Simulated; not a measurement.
# Ti8, PBE: a self-consistent calculation at fixed positions

Program: an electronic-structure code (development build), plane waves with its own PAW datasets. The cell is disordered. It was generated, and needn't be a real material.

## Input

Lengths are in Å, energies in eV and positions fractional. Keys for the starting density, mixing and convergence are left out.

```yaml
crystal:
  lattice:
    - [4.409027, -1.005268, 1.224725]
    - [0.45547, 6.3231, -0.191625]
    - [-2.526499, 1.291018, 4.162274]
  atoms:
    - { symbol: Ti, position: [0.825537, 0.784654, 0.638261] }
    - { symbol: Ti, position: [0.371068, 0.891108, 0.008109] }
    - { symbol: Ti, position: [0.955023, 0.161695, 0.79081] }
    - { symbol: Ti, position: [0.353766, 0.349518, 0.182091] }
    - { symbol: Ti, position: [0.259972, 0.707378, 0.484629] }
    - { symbol: Ti, position: [0.860965, 0.529827, 0.099436] }
    - { symbol: Ti, position: [0.865694, 0.120769, 0.272851] }
    - { symbol: Ti, position: [0.46515, 0.333168, 0.715138] }
kpoints:
  mp_grid: { grid: [4, 3, 4], shift: [0.5, 0.0, 0.5] }
magnetization:
  spin_polarized: false
scf:
  occupations: { method: fermi_dirac }
  lower_state_search: "off"
hamiltonian:
  pseudopotentials: { kind: paw }
  xc: pbe
basis:
  ecutwfc: 420
```

## Result

- Free energy: -19992.1543 eV per cell, -2499.0193 eV per atom (its zero depends on the PAW datasets)
- Energy extrapolated to zero smearing: -19991.9445 eV per cell
- Valence electrons: 96
- k-points at the start of the run: 24
- Spin: not polarised

Electrons near each atom are the smooth valence density's integral over a sphere (radii in Å: Ti 1.40). The spheres may overlap, only waves up to 11 Å⁻¹ are summed, and the values aren't ionic charges.

| Atom | Electrons |
|---|---|
| Ti 1 | 11.20 |
| Ti 2 | 10.91 |
| Ti 3 | 11.27 |
| Ti 4 | 11.18 |
| Ti 5 | 11.09 |
| Ti 6 | 11.17 |
| Ti 7 | 11.21 |
| Ti 8 | 11.21 |

Long-wave Fourier components of the smooth valence density, as its integral over the cell times exp(-iG·r), in electrons:

| h k l | d, Å | Re | Im |
|---|---|---|---|
| 0 1 0 | 6.190 | -0.93 | -4.84 |
| 0 0 1 | 4.729 | 4.62 | 0.74 |
| 1 0 0 | 4.430 | 3.69 | -0.48 |
| 0 1 1 | 4.077 | -2.42 | -4.66 |
| 1 0 -1 | 3.835 | 1.03 | 0.97 |
| 1 -1 0 | 3.787 | 3.96 | 2.33 |
| 1 -1 -1 | 3.625 | -10.0 | -16.5 |
| 0 1 -1 | 3.503 | 2.12 | -13.6 |
| 1 1 0 | 3.442 | 9.01 | 4.36 |
| 0 2 0 | 3.095 | -13.8 | 3.31 |
| 1 1 -1 | 2.987 | -8.01 | -15.9 |
| 1 0 1 | 2.847 | -4.80 | -0.88 |
| 0 2 1 | 2.797 | 11.0 | -5.57 |
| 1 -2 -1 | 2.708 | -18.1 | 4.81 |

This state isn't known to be the ground state.
